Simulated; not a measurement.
# V2O4Li2, a composed functional +U: a self-consistent calculation at fixed positions

Program: an electronic-structure code (development build), plane waves with its own PAW datasets. The cell is a slab in vacuum. It was generated, and needn't be a real material.

## Input

Lengths are in Å, energies in eV and positions fractional. Keys for the starting density, mixing and convergence are left out.

```yaml
crystal:
  lattice:
    - [2.785085, 0.0, 0.0]
    - [-1.579012, -2.49612, 0.0]
    - [0.0, 0.0, 18.847401]
  atoms:
    - { symbol: V, position: [0.536264, 0.442659, 0.027043], spin: 2.0 }
    - { symbol: V, position: [0.865091, 0.159701, 0.298768], spin: -2.0 }
    - { symbol: O, position: [0.882529, 0.14325, 0.087613] }
    - { symbol: O, position: [0.187102, 0.786672, 0.358872] }
    - { symbol: O, position: [0.558703, 0.479657, 0.2349] }
    - { symbol: O, position: [0.843795, 0.144214, 0.506195] }
    - { symbol: Li, position: [0.2028, 0.804483, 0.161958] }
    - { symbol: Li, position: [0.534788, 0.46911, 0.434417] }
kpoints:
  mp_grid: { grid: [8, 7, 1], shift: [0.0, 0.0, 0.0] }
magnetization:
  spin_polarized: true
scf:
  occupations: { method: fermi_dirac, width: 0.0145 }
hamiltonian:
  pseudopotentials: { kind: paw }
  xc: { exchange: { b88: 0.79, pbe: 0.21 }, correlation: lyp }
  hubbard:
    projectors: all-electron-ortho-atomic
    sites: [{ species: V, l: d, u_eff: 3.01 }]
basis:
  ecutwfc: 420
```

## Result

- Free energy: -8519.5106 eV per cell, -1064.9388 eV per atom (its zero depends on the PAW datasets)
- Energy extrapolated to zero smearing: -8519.5094 eV per cell
- Valence electrons: 56
- k-points at the start of the run: 29
- Spin: collinear
- Total spin moment of the cell: about 2.7 μB

Electrons near each atom are the smooth valence density's integral over a sphere (radii in Å: V 1.40, O 0.95, Li 1.40). The spheres may overlap, only waves up to 11 Å⁻¹ are summed, and the values aren't ionic charges. The spin moments are the program's own, from other spheres that don't overlap.

| Atom | Electrons | Spin moment, μB |
|---|---|---|
| V 1 | 12.55 | 1.96 |
| V 2 | 13.03 | -1.44 |
| O 3 | 5.79 | 0.03 |
| O 4 | 5.81 | -0.02 |
| O 5 | 5.79 | -0.02 |
| O 6 | 5.23 | 1.25 |
| Li 7 | 3.25 | 0.00 |
| Li 8 | 3.19 | 0.00 |

Long-wave Fourier components of the smooth valence density, as its integral over the cell times exp(-iG·r), in electrons:

| h k l | d, Å | Re | Im |
|---|---|---|---|
| 0 0 1 | 18.847 | 3.48 | -31.4 |
| 0 0 2 | 9.424 | 3.70 | 1.35 |
| 0 0 3 | 6.282 | 13.1 | -3.41 |
| 0 0 4 | 4.712 | 12.2 | -17.7 |
| 0 0 5 | 3.769 | -7.15 | -8.08 |
| 0 0 6 | 3.141 | 5.55 | -4.19 |
| 0 0 7 | 2.692 | -1.53 | -5.78 |
| 1 -1 0 | 2.508 | 3.08 | 4.49 |
| 0 1 0 | 2.496 | -2.27 | -10.0 |
| 1 -1 1 | 2.486 | 10.6 | -4.36 |
| 1 -1 -1 | 2.486 | 4.70 | -5.39 |
| 0 1 1 | 2.474 | -11.1 | -2.02 |
| 0 1 -1 | 2.474 | -3.19 | -1.40 |
| 1 -1 2 | 2.423 | 4.77 | -5.84 |

This state isn't known to be the ground state.
